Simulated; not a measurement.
# Gd4Si2, r2SCAN: a self-consistent calculation at fixed positions

Program: an electronic-structure code (development build), plane waves with its own PAW datasets. The cell is a known structure type with other elements put in, at an estimated volume. It was generated, and needn't be a real material.

## Input

Lengths are in Å, energies in eV and positions fractional. Keys for the starting density, mixing and convergence are left out.

```yaml
crystal:
  lattice:
    - [2.66056539, 4.60822894, 0.0]
    - [-2.66056539, 4.60822894, 0.0]
    - [0.0, 0.0, 6.61247102]
  atoms:
    - { symbol: Gd, position: [0.0, 0.0, 0.0] }
    - { symbol: Gd, position: [0.0, 0.0, 0.5] }
    - { symbol: Gd, position: [0.3333, 0.3334, 0.75] }
    - { symbol: Gd, position: [0.6666, 0.6667, 0.25] }
    - { symbol: Si, position: [0.3333, 0.3334, 0.25] }
    - { symbol: Si, position: [0.6666, 0.6667, 0.75] }
kpoints:
  mp_grid: { grid: [4, 4, 3], shift: [0.0, 0.0, 0.5] }
magnetization:
  spin_polarized: true
scf:
  occupations: { method: fermi_dirac }
hamiltonian:
  pseudopotentials: { kind: paw }
  xc: r2scan
basis:
  ecutwfc: 500
```

## Result

- Free energy: -38666.3091 eV per cell, -6444.3849 eV per atom (its zero depends on the PAW datasets)
- Energy extrapolated to zero smearing: -38666.2806 eV per cell
- Valence electrons: 80
- k-points at the start of the run: 14
- Spin: collinear
- Total spin moment of the cell: about 31.9 μB

Electrons near each atom are the smooth valence density's integral over a sphere (radii in Å: Gd 1.40, Si 1.40). The spheres may overlap, only waves up to 11 Å⁻¹ are summed, and the values aren't ionic charges. The spin moments are the program's own, from other spheres that don't overlap.

| Atom | Electrons | Spin moment, μB |
|---|---|---|
| Gd 1 | 15.74 | 7.75 |
| Gd 2 | 15.74 | 7.75 |
| Gd 3 | 15.69 | 7.39 |
| Gd 4 | 15.69 | 7.39 |
| Si 5 | 3.09 | -0.22 |
| Si 6 | 3.09 | -0.22 |

Long-wave Fourier components of the smooth valence density, as its integral over the cell times exp(-iG·r), in electrons:

| h k l | d, Å | Re | Im |
|---|---|---|---|
| 0 1 0 | 4.608 | 11.3 | 0.01 |
| 1 0 0 | 4.608 | 11.3 | -0.01 |
| 1 1 0 | 4.608 | 11.3 | 0.00 |
| 0 1 1 | 3.781 | 18.1 | -0.01 |
| 0 1 -1 | 3.781 | -18.1 | 0.01 |
| 1 0 1 | 3.781 | 18.1 | 0.01 |
| 1 0 -1 | 3.781 | -18.1 | -0.01 |
| 1 1 1 | 3.781 | -18.1 | 0.00 |
| 1 1 -1 | 3.781 | 18.1 | 0.00 |
| 0 0 2 | 3.306 | -2.96 | 0.00 |
| 0 1 2 | 2.686 | 28.7 | 0.00 |
| 0 1 -2 | 2.686 | 28.7 | 0.00 |
| 1 0 2 | 2.686 | 28.7 | 0.00 |
| 1 0 -2 | 2.686 | 28.7 | 0.00 |

This state isn't known to be the ground state.
